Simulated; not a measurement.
# Pd5I2Al, PBE: a self-consistent calculation at fixed positions

Program: an electronic-structure code (development build), plane waves with its own PAW datasets. The cell is strained, with displaced atoms. It was generated, and needn't be a real material.

## Input

Lengths are in Å, energies in eV and positions fractional. Keys for the starting density, mixing and convergence are left out.

```yaml
crystal:
  lattice:
    - [-0.124877, 3.984877, -0.045223]
    - [4.041608, -0.124877, -0.03923]
    - [2.053046, 2.039144, -9.674161]
  atoms:
    - { symbol: Pd, position: [0.969108, 0.022111, 0.001091], spin: 1, spin_axis: [1.0, 0.0, 0.0] }
    - { symbol: I, position: [0.161913, 0.157279, 0.612322] }
    - { symbol: I, position: [0.855412, 0.830671, 0.380762] }
    - { symbol: Pd, position: [0.627214, 0.12755, 0.814033], spin: 1, spin_axis: [-0.5, 0.86602, 0.0] }
    - { symbol: Pd, position: [0.112273, 0.604443, 0.804028], spin: 1, spin_axis: [-0.49999, -0.86603, 0.0] }
    - { symbol: Pd, position: [0.445499, 0.911015, 0.142955], spin: 1, spin_axis: [1.0, 1.0e-05, 0.0] }
    - { symbol: Pd, position: [0.972085, 0.358133, 0.147615], spin: 1, spin_axis: [-0.50002, 0.86602, 0.0] }
    - { symbol: Al, position: [0.467489, 0.461817, 0.021191] }
kpoints:
  mp_grid: { grid: [5, 5, 2], shift: [0.5, 0.5, 0.0] }
magnetization:
  noncollinear: true
  spin_orbit: false
scf:
  occupations: { method: cold, width: 0.0127 }
hamiltonian:
  pseudopotentials: { kind: paw }
  xc: pbe
basis:
  ecutwfc: 420
```

## Result

- Free energy: -50426.2651 eV per cell, -6303.2831 eV per atom (its zero depends on the PAW datasets)
- Energy extrapolated to zero smearing: -50426.2651 eV per cell
- Valence electrons: 127
- k-points at the start of the run: 26
- Spin: spinor wavefunctions
- Total spin moment of the cell: about (0.0, 0.0, 0.0) μB

Electrons near each atom are the smooth valence density's integral over a sphere (radii in Å: Pd 1.40, I 1.40, Al 1.40). The spheres may overlap, only waves up to 11 Å⁻¹ are summed, and the values aren't ionic charges. The spin moments are the program's own, under a smooth weight round each atom that overlaps its neighbours', so an atom can show some of a neighbour's spin and they needn't add up to the total.

| Atom | Electrons | Spin moment (x, y, z), μB |
|---|---|---|
| Pd 1 | 18.03 | 0.00, 0.01, 0.00 |
| I 2 | 15.12 | 0.00, 0.01, 0.00 |
| I 3 | 15.05 | 0.00, 0.00, 0.00 |
| Pd 4 | 17.39 | 0.00, 0.01, 0.00 |
| Pd 5 | 17.34 | 0.00, 0.01, 0.00 |
| Pd 6 | 17.79 | 0.00, 0.00, 0.00 |
| Pd 7 | 17.86 | 0.00, 0.00, 0.00 |
| Al 8 | 3.06 | 0.00, 0.00, 0.00 |

Long-wave Fourier components of the smooth valence density, as its integral over the cell times exp(-iG·r), in electrons:

| h k l | d, Å | Re | Im |
|---|---|---|---|
| 0 0 1 | 9.629 | 29.3 | 3.86 |
| 0 0 2 | 4.814 | -9.96 | -9.22 |
| 0 1 1 | 3.966 | 17.5 | -8.61 |
| 0 1 0 | 3.933 | 26.9 | -6.63 |
| 1 0 1 | 3.914 | 12.7 | 2.13 |
| 1 0 0 | 3.878 | 27.6 | 0.38 |
| 0 1 2 | 3.448 | -5.48 | -4.62 |
| 1 0 2 | 3.418 | -10.7 | 2.30 |
| 0 1 -1 | 3.385 | -5.70 | -1.67 |
| 1 0 -1 | 3.346 | -7.63 | 3.00 |
| 0 0 3 | 3.209 | -19.2 | -20.3 |
| 1 -1 0 | 2.926 | -11.8 | 12.4 |
| 0 1 3 | 2.815 | 28.0 | 5.01 |
| 1 -1 1 | 2.801 | -16.6 | 5.04 |

This state isn't known to be the ground state.
